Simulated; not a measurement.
# K2NiO2, HSE06: a self-consistent calculation at fixed positions

Program: an electronic-structure code (development build), plane waves with its own PAW datasets. The cell is strained, with displaced atoms. It was generated, and needn't be a real material.

## Input

Lengths are in Å, energies in eV and positions fractional. Keys for the starting density, mixing and convergence are left out.

```yaml
crystal:
  lattice:
    - [-0.01747, 3.910568, -0.003451]
    - [3.92758, -0.01747, -0.005961]
    - [1.964735, 1.952152, -6.345564]
  atoms:
    - { symbol: K, position: [0.692634, 0.665635, 0.688316] }
    - { symbol: K, position: [0.328753, 0.35346, 0.312721] }
    - { symbol: Ni, position: [0.009532, 0.023688, 0.996659], spin: 2.0 }
    - { symbol: O, position: [0.914112, 0.870523, 0.243129] }
    - { symbol: O, position: [0.138787, 0.130055, 0.732704] }
kpoints:
  mp_grid: { grid: [5, 5, 3], shift: [0, 0, 0] }
magnetization:
  spin_polarized: true
scf:
  occupations: { method: fermi_dirac }
hamiltonian:
  pseudopotentials: { kind: paw }
  xc: hse06
basis:
  ecutwfc: 420
```

## Result

- Free energy: -10050.6081 eV per cell, -2010.1216 eV per atom (its zero depends on the PAW datasets)
- Energy extrapolated to zero smearing: -10050.6081 eV per cell
- Valence electrons: 48
- k-points at the start of the run: 38
- Spin: collinear
- Total spin moment of the cell: about 2.0 μB

Electrons near each atom are the smooth valence density's integral over a sphere (radii in Å: K 1.40, Ni 1.38, O 0.95). The spheres may overlap, only waves up to 11 Å⁻¹ are summed, and the values aren't ionic charges. The spin moments are the program's own, from other spheres that don't overlap.

| Atom | Electrons | Spin moment, μB |
|---|---|---|
| K 1 | 7.87 | 0.00 |
| K 2 | 7.87 | 0.00 |
| Ni 3 | 19.19 | 1.35 |
| O 4 | 5.83 | 0.26 |
| O 5 | 5.73 | 0.24 |

Long-wave Fourier components of the smooth valence density, as its integral over the cell times exp(-iG·r), in electrons:

| h k l | d, Å | Re | Im |
|---|---|---|---|
| 0 0 1 | 6.341 | 10.5 | 0.37 |
| 0 1 1 | 3.755 | 15.2 | -0.91 |
| 0 1 0 | 3.748 | 15.0 | -1.82 |
| 1 0 1 | 3.739 | 12.9 | -0.56 |
| 1 0 0 | 3.735 | 17.4 | -1.85 |
| 0 0 2 | 3.170 | -3.17 | -0.84 |
| 0 1 2 | 2.882 | 16.2 | -3.02 |
| 1 0 2 | 2.873 | 15.2 | -0.80 |
| 0 1 -1 | 2.873 | 15.9 | -2.26 |
| 1 0 -1 | 2.868 | 17.0 | -0.25 |
| 1 -1 0 | 2.784 | 30.6 | -0.33 |
| 1 1 1 | 2.759 | 30.2 | -4.37 |
| 1 -1 -1 | 2.550 | 8.29 | 0.73 |
| 1 -1 1 | 2.548 | 9.05 | 1.47 |

This state isn't known to be the ground state.
